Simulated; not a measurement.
# SC2N2GeH5F, r2SCAN: a self-consistent calculation at fixed positions

Program: an electronic-structure code (development build), plane waves with its own PAW datasets. The system is an isolated atom, molecule or cluster in a periodic box.

## Input

Lengths are in Å, energies in eV and positions fractional. Keys for the starting density, mixing and convergence are left out.

```yaml
crystal:
  lattice:
    - [15.498339, 0.0, 0.0]
    - [0.0, 12.478036, 0.0]
    - [0.0, 0.0, 17.245635]
  atoms:
    - { symbol: S, position: [0.659915533, 0.474299516, 0.336663012] }
    - { symbol: C, position: [0.634615248, 0.505015575, 0.439016006] }
    - { symbol: "N", position: [0.603134277, 0.422401766, 0.480199366] }
    - { symbol: "N", position: [0.582017095, 0.444275059, 0.560809881] }
    - { symbol: Ge, position: [0.461813414, 0.464567185, 0.556403112] }
    - { symbol: C, position: [0.408679191, 0.487753791, 0.644060984] }
    - { symbol: H, position: [0.628370745, 0.56284474, 0.305627742] }
    - { symbol: H, position: [0.637890168, 0.577598234, 0.464933057] }
    - { symbol: H, position: [0.609030072, 0.507781239, 0.573268061] }
    - { symbol: F, position: [0.404555374, 0.459553814, 0.470030053] }
    - { symbol: H, position: [0.340084467, 0.501171836, 0.639352205] }
    - { symbol: H, position: [0.443372789, 0.484285191, 0.694372258] }
kpoints:
  mp_grid: { grid: [1, 1, 1], shift: [0.0, 0.0, 0.0] }
magnetization:
  spin_polarized: false
scf:
  occupations: { method: gaussian, width: 0.059 }
  lower_state_search: "off"
hamiltonian:
  pseudopotentials: { kind: paw }
  xc: r2scan
basis:
  ecutwfc: 500
```

## Result

- Free energy: -7366.4067 eV per cell, -613.8672 eV per atom (its zero depends on the PAW datasets)
- Energy extrapolated to zero smearing: -7366.4067 eV per cell
- Valence electrons: 50
- k-points at the start of the run: 1
- Spin: not polarised

Electrons near each atom are the smooth valence density's integral over a sphere (radii in Å: S 1.32, C 1.06, N 1.02, Ge 1.40, H 0.66, F 0.96). The spheres may overlap, only waves up to 11 Å⁻¹ are summed, and the values aren't ionic charges.

| Atom | Electrons |
|---|---|
| S 1 | 5.59 |
| C 2 | 4.54 |
| N 3 | 5.27 |
| N 4 | 5.39 |
| Ge 5 | 14.06 |
| C 6 | 4.37 |
| H 7 | 0.78 |
| H 8 | 0.98 |
| H 9 | 1.18 |
| F 10 | 6.74 |
| H 11 | 0.87 |
| H 12 | 0.94 |

Long-wave Fourier components of the smooth valence density, as its integral over the cell times exp(-iG·r), in electrons:

| h k l | d, Å | Re | Im |
|---|---|---|---|
| 0 0 1 | 17.246 | -41.5 | 2.30 |
| 1 0 0 | 15.498 | -39.8 | 4.70 |
| 0 1 0 | 12.478 | -46.8 | -9.27 |
| 1 0 1 | 11.527 | 41.9 | -7.37 |
| 1 0 -1 | 11.527 | 25.6 | 1.50 |
| 0 1 1 | 10.109 | 39.8 | 6.06 |
| 0 1 -1 | 10.109 | 37.8 | 10.7 |
| 1 1 0 | 9.719 | 37.7 | 3.90 |
| 1 -1 0 | 9.719 | 36.7 | -11.8 |
| 0 0 2 | 8.623 | 23.4 | -5.65 |
| 1 1 1 | 8.467 | -40.7 | -0.91 |
| 1 1 -1 | 8.467 | -23.1 | -8.77 |
| 1 -1 1 | 8.467 | -37.8 | 14.2 |
| 1 -1 -1 | 8.467 | -24.6 | 4.84 |

This state isn't known to be the ground state.
